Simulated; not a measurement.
# Ni2Si2Ce2, PBE: a self-consistent calculation at fixed positions

Program: an electronic-structure code (development build), plane waves with its own PAW datasets. The cell is a known structure type with other elements put in, then strained and with its atoms displaced. It was generated, and needn't be a real material.

## Input

Lengths are in Å, energies in eV and positions fractional. Keys for the starting density, mixing and convergence are left out.

```yaml
crystal:
  lattice:
    - [4.198932, -0.005128, -0.007048]
    - [-0.005128, 4.191245, -0.104459]
    - [-0.011603, -0.171969, 6.856246]
  atoms:
    - { symbol: Ni, position: [0.995602, 0.998465, 0.001007] }
    - { symbol: Ni, position: [0.496783, 0.500722, 0.99151] }
    - { symbol: Si, position: [0.998637, 0.509133, 0.824414] }
    - { symbol: Si, position: [0.494393, 0.002502, 0.167594] }
    - { symbol: Ce, position: [0.000852, 0.507083, 0.329803] }
    - { symbol: Ce, position: [0.484668, 0.999296, 0.673286] }
kpoints:
  mp_grid: { grid: [4, 4, 3], shift: [0.5, 0.5, 0.0] }
magnetization:
  spin_polarized: false
scf:
  occupations: { method: fermi_dirac }
  lower_state_search: "off"
hamiltonian:
  pseudopotentials: { kind: paw }
  xc: pbe
basis:
  ecutwfc: 420
```

## Result

- Free energy: -26106.2040 eV per cell, -4351.0340 eV per atom (its zero depends on the PAW datasets)
- Energy extrapolated to zero smearing: -26105.9411 eV per cell
- Valence electrons: 68
- k-points at the start of the run: 24
- Spin: not polarised

Electrons near each atom are the smooth valence density's integral over a sphere (radii in Å: Ni 1.38, Si 1.40, Ce 1.40). The spheres may overlap, only waves up to 11 Å⁻¹ are summed, and the values aren't ionic charges.

| Atom | Electrons |
|---|---|
| Ni 1 | 17.84 |
| Ni 2 | 17.83 |
| Si 3 | 3.49 |
| Si 4 | 3.47 |
| Ce 5 | 9.32 |
| Ce 6 | 9.33 |

Long-wave Fourier components of the smooth valence density, as its integral over the cell times exp(-iG·r), in electrons:

| h k l | d, Å | Re | Im |
|---|---|---|---|
| 0 0 1 | 6.850 | 27.8 | 0.97 |
| 1 0 0 | 4.199 | 0.03 | -0.67 |
| 0 1 0 | 4.187 | 0.01 | 0.64 |
| 0 1 -1 | 3.655 | 0.11 | -6.65 |
| 1 0 -1 | 3.585 | -0.61 | 8.73 |
| 1 0 1 | 3.574 | 0.27 | -7.97 |
| 0 1 1 | 3.496 | 0.28 | 6.56 |
| 0 0 2 | 3.425 | 20.6 | 1.39 |
| 1 -1 0 | 2.969 | 16.2 | -0.13 |
| 1 1 0 | 2.961 | 16.2 | 0.54 |
| 1 -1 1 | 2.757 | 29.2 | 1.31 |
| 1 1 -1 | 2.756 | 28.5 | 0.22 |
| 0 1 -2 | 2.719 | 0.19 | 9.09 |
| 1 -1 -1 | 2.692 | 28.4 | 0.16 |

This state isn't known to be the ground state.
